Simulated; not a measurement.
# Cr2O2Br2, a composed functional: a self-consistent calculation at fixed positions

Program: an electronic-structure code (development build), plane waves with its own PAW datasets. The cell matches entry 1534386 of the Crystallography Open Database, at 1.034 times its volume per atom.

## Input

Lengths are in Å, energies in eV and positions fractional. Keys for the starting density, mixing and convergence are left out.

```yaml
crystal:
  lattice:
    - [3.905735, 0.0, 0.0]
    - [0.0, 3.267755, 0.0]
    - [0.0, 0.0, 8.452484]
  atoms:
    - { symbol: Cr, position: [0.25, 0.25, 0.102] }
    - { symbol: Cr, position: [0.75, 0.75, 0.898] }
    - { symbol: O, position: [0.25, 0.75, 0.965] }
    - { symbol: O, position: [0.75, 0.25, 0.035] }
    - { symbol: Br, position: [0.25, 0.75, 0.32] }
    - { symbol: Br, position: [0.75, 0.25, 0.68] }
kpoints:
  mp_grid: { grid: [5, 6, 2], shift: [0.0, 0.5, 0.5] }
magnetization:
  spin_polarized: false
scf:
  occupations: { method: fermi_dirac }
  lower_state_search: "off"
hamiltonian:
  pseudopotentials: { kind: paw }
  xc:
    exchange: { pbe: { weight: 1.0, kappa: 0.879, mu: 0.2641 } }
    correlation: pbe
basis:
  ecutwfc: 420
```

## Result

- Free energy: -13544.7201 eV per cell, -2257.4534 eV per atom (its zero depends on the PAW datasets)
- Energy extrapolated to zero smearing: -13544.4868 eV per cell
- Valence electrons: 54
- k-points at the start of the run: 9
- Spin: not polarised

Electrons near each atom are the smooth valence density's integral over a sphere (radii in Å: Cr 1.40, O 0.95, Br 1.40). The spheres may overlap, only waves up to 11 Å⁻¹ are summed, and the values aren't ionic charges.

| Atom | Electrons |
|---|---|
| Cr 1 | 13.74 |
| Cr 2 | 13.74 |
| O 3 | 5.71 |
| O 4 | 5.71 |
| Br 5 | 6.14 |
| Br 6 | 6.14 |

Long-wave Fourier components of the smooth valence density, as its integral over the cell times exp(-iG·r), in electrons:

| h k l | d, Å | Re | Im |
|---|---|---|---|
| 0 0 1 | 8.453 | 27.0 | 0.00 |
| 0 0 2 | 4.226 | 9.89 | 0.00 |
| 1 0 1 | 3.546 | -16.8 | 0.00 |
| 1 0 -1 | 3.546 | 16.8 | 0.00 |
| 0 1 1 | 3.048 | -7.85 | 0.00 |
| 0 1 -1 | 3.048 | 7.85 | 0.00 |
| 1 0 2 | 2.868 | -9.74 | 0.00 |
| 1 0 -2 | 2.868 | 9.74 | 0.00 |
| 0 0 3 | 2.817 | 5.45 | 0.00 |
| 0 1 2 | 2.585 | -22.6 | 0.00 |
| 0 1 -2 | 2.585 | 22.6 | 0.00 |
| 1 1 0 | 2.506 | -4.84 | 0.00 |
| 1 -1 0 | 2.506 | 4.84 | 0.00 |
| 1 1 1 | 2.403 | -6.78 | 0.00 |

This state isn't known to be the ground state.
